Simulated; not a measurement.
# Cr2Fe2O6, r2SCAN: a self-consistent calculation at fixed positions

Program: an electronic-structure code (development build), plane waves with its own PAW datasets. The cell is a slab in vacuum. It was generated, and needn't be a real material.

## Input

Lengths are in Å, energies in eV and positions fractional. Keys for the starting density, mixing and convergence are left out.

```yaml
crystal:
  lattice:
    - [4.967774, 0.0, 0.0]
    - [0.017631, -5.383203, 0.0]
    - [0.0, 0.0, 16.332985]
  atoms:
    - { symbol: Cr, position: [0.199931, 0.409505, 0.195368], spin: 3.0 }
    - { symbol: Cr, position: [0.155558, 0.071783, 0.07124], spin: -3.0 }
    - { symbol: Fe, position: [0.747012, 0.605651, 0.071537], spin: 4.0 }
    - { symbol: Fe, position: [0.682762, 0.985884, 0.20178], spin: -4.0 }
    - { symbol: O, position: [0.351428, 0.083462, 0.156067] }
    - { symbol: O, position: [0.838256, 0.894714, 0.08376] }
    - { symbol: O, position: [0.398748, 0.80256, 0.024748] }
    - { symbol: O, position: [0.067155, 0.414825, 0.0932] }
    - { symbol: O, position: [0.512645, 0.554302, 0.19037] }
    - { symbol: O, position: [0.534891, 0.274673, 0.033793] }
kpoints:
  mp_grid: { grid: [4, 4, 1], shift: [0.5, 0.0, 0.0] }
magnetization:
  spin_polarized: true
scf:
  occupations: { method: fermi_dirac, width: 0.0152 }
hamiltonian:
  pseudopotentials: { kind: paw }
  xc: r2scan
basis:
  ecutwfc: 500
```

## Result

- Free energy: -19139.1554 eV per cell, -1913.9155 eV per atom (its zero depends on the PAW datasets)
- Energy extrapolated to zero smearing: -19139.1554 eV per cell
- Valence electrons: 96
- k-points at the start of the run: 8
- Spin: collinear
- Total spin moment of the cell: about 2.0 μB

Electrons near each atom are the smooth valence density's integral over a sphere (radii in Å: Cr 1.40, Fe 1.40, O 0.95). The spheres may overlap, only waves up to 11 Å⁻¹ are summed, and the values aren't ionic charges. The spin moments are the program's own, from other spheres that don't overlap.

| Atom | Electrons | Spin moment, μB |
|---|---|---|
| Cr 1 | 14.08 | 2.03 |
| Cr 2 | 14.44 | -1.89 |
| Fe 3 | 16.24 | 3.28 |
| Fe 4 | 15.14 | -3.21 |
| O 5 | 5.85 | -0.13 |
| O 6 | 5.89 | 0.17 |
| O 7 | 5.42 | 0.81 |
| O 8 | 5.80 | 0.10 |
| O 9 | 5.65 | -0.01 |
| O 10 | 5.37 | 0.96 |

Long-wave Fourier components of the smooth valence density, as its integral over the cell times exp(-iG·r), in electrons:

| h k l | d, Å | Re | Im |
|---|---|---|---|
| 0 0 1 | 16.333 | 63.2 | -59.6 |
| 0 0 2 | 8.166 | 4.56 | -62.6 |
| 0 0 3 | 5.444 | -17.8 | -26.0 |
| 0 1 0 | 5.383 | 3.81 | -2.36 |
| 0 1 1 | 5.113 | -2.08 | -1.66 |
| 0 1 -1 | 5.113 | 6.14 | 3.32 |
| 1 0 0 | 4.968 | -6.57 | 1.86 |
| 1 0 1 | 4.753 | -0.77 | 6.00 |
| 1 0 -1 | 4.753 | -2.66 | -3.31 |
| 0 1 2 | 4.495 | -2.81 | 4.39 |
| 0 1 -2 | 4.495 | 1.51 | 7.73 |
| 1 0 2 | 4.244 | 5.96 | 0.62 |
| 1 0 -2 | 4.244 | 4.11 | 2.07 |
| 0 0 4 | 4.083 | -0.79 | -6.50 |

This state isn't known to be the ground state.
